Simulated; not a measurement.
# MnS4Cu2Zn, r2SCAN: a self-consistent calculation at fixed positions

Program: an electronic-structure code (development build), plane waves with its own PAW datasets. The cell is a known structure type with other elements put in, then strained and with its atoms displaced. It was generated, and needn't be a real material.

## Input

Lengths are in Å, energies in eV and positions fractional. Keys for the starting density, mixing and convergence are left out.

```yaml
crystal:
  lattice:
    - [-0.013808, 5.354733, -0.002765]
    - [5.360701, -0.013808, -0.011998]
    - [2.685403, 2.673219, -5.351868]
  atoms:
    - { symbol: Mn, position: [0.498267, 0.506254, 0.994546] }
    - { symbol: S, position: [0.61812, 0.631998, 0.259976] }
    - { symbol: S, position: [0.395855, 0.883726, 0.728112] }
    - { symbol: S, position: [0.089748, 0.105384, 0.277283] }
    - { symbol: S, position: [0.897291, 0.387495, 0.728864] }
    - { symbol: Cu, position: [0.755302, 0.268839, 0.494415] }
    - { symbol: Cu, position: [0.242401, 0.750074, 0.491904] }
    - { symbol: Zn, position: [0.992101, 0.010733, 0.007567] }
kpoints:
  mp_grid: { grid: [4, 4, 4], shift: [0.5, 0.5, 0.0] }
magnetization:
  spin_polarized: false
scf:
  occupations: { method: gaussian, width: 0.1202 }
  lower_state_search: "off"
hamiltonian:
  pseudopotentials: { kind: paw }
  xc: r2scan
basis:
  ecutwfc: 500
```

## Result

- Free energy: -24117.7250 eV per cell, -3014.7156 eV per atom (its zero depends on the PAW datasets)
- Energy extrapolated to zero smearing: -24117.7039 eV per cell
- Valence electrons: 89
- k-points at the start of the run: 32
- Spin: not polarised

Electrons near each atom are the smooth valence density's integral over a sphere (radii in Å: Mn 1.40, S 1.32, Cu 1.40, Zn 1.40). The spheres may overlap, only waves up to 11 Å⁻¹ are summed, and the values aren't ionic charges.

| Atom | Electrons |
|---|---|
| Mn 1 | 14.25 |
| S 2 | 5.44 |
| S 3 | 5.38 |
| S 4 | 5.46 |
| S 5 | 5.47 |
| Cu 6 | 18.85 |
| Cu 7 | 18.89 |
| Zn 8 | 11.46 |

Long-wave Fourier components of the smooth valence density, as its integral over the cell times exp(-iG·r), in electrons:

| h k l | d, Å | Re | Im |
|---|---|---|---|
| 0 0 1 | 5.344 | -13.3 | -1.54 |
| 0 1 1 | 4.800 | -0.25 | -1.42 |
| 1 0 1 | 4.790 | -3.88 | -0.81 |
| 1 0 0 | 4.785 | -0.65 | 0.97 |
| 0 1 0 | 4.783 | -4.08 | 0.56 |
| 1 -1 0 | 3.798 | -10.8 | 0.75 |
| 1 1 1 | 3.779 | -10.6 | -1.14 |
| 1 -1 -1 | 3.100 | 48.4 | 13.1 |
| 1 -1 1 | 3.092 | 48.5 | -6.32 |
| 1 1 2 | 3.091 | 48.2 | 11.5 |
| 1 1 0 | 3.080 | 48.0 | -12.7 |
| 0 1 2 | 2.974 | -3.97 | -1.69 |
| 1 0 2 | 2.968 | -0.18 | -0.98 |
| 1 0 -1 | 2.965 | -3.47 | 1.47 |

This state isn't known to be the ground state.
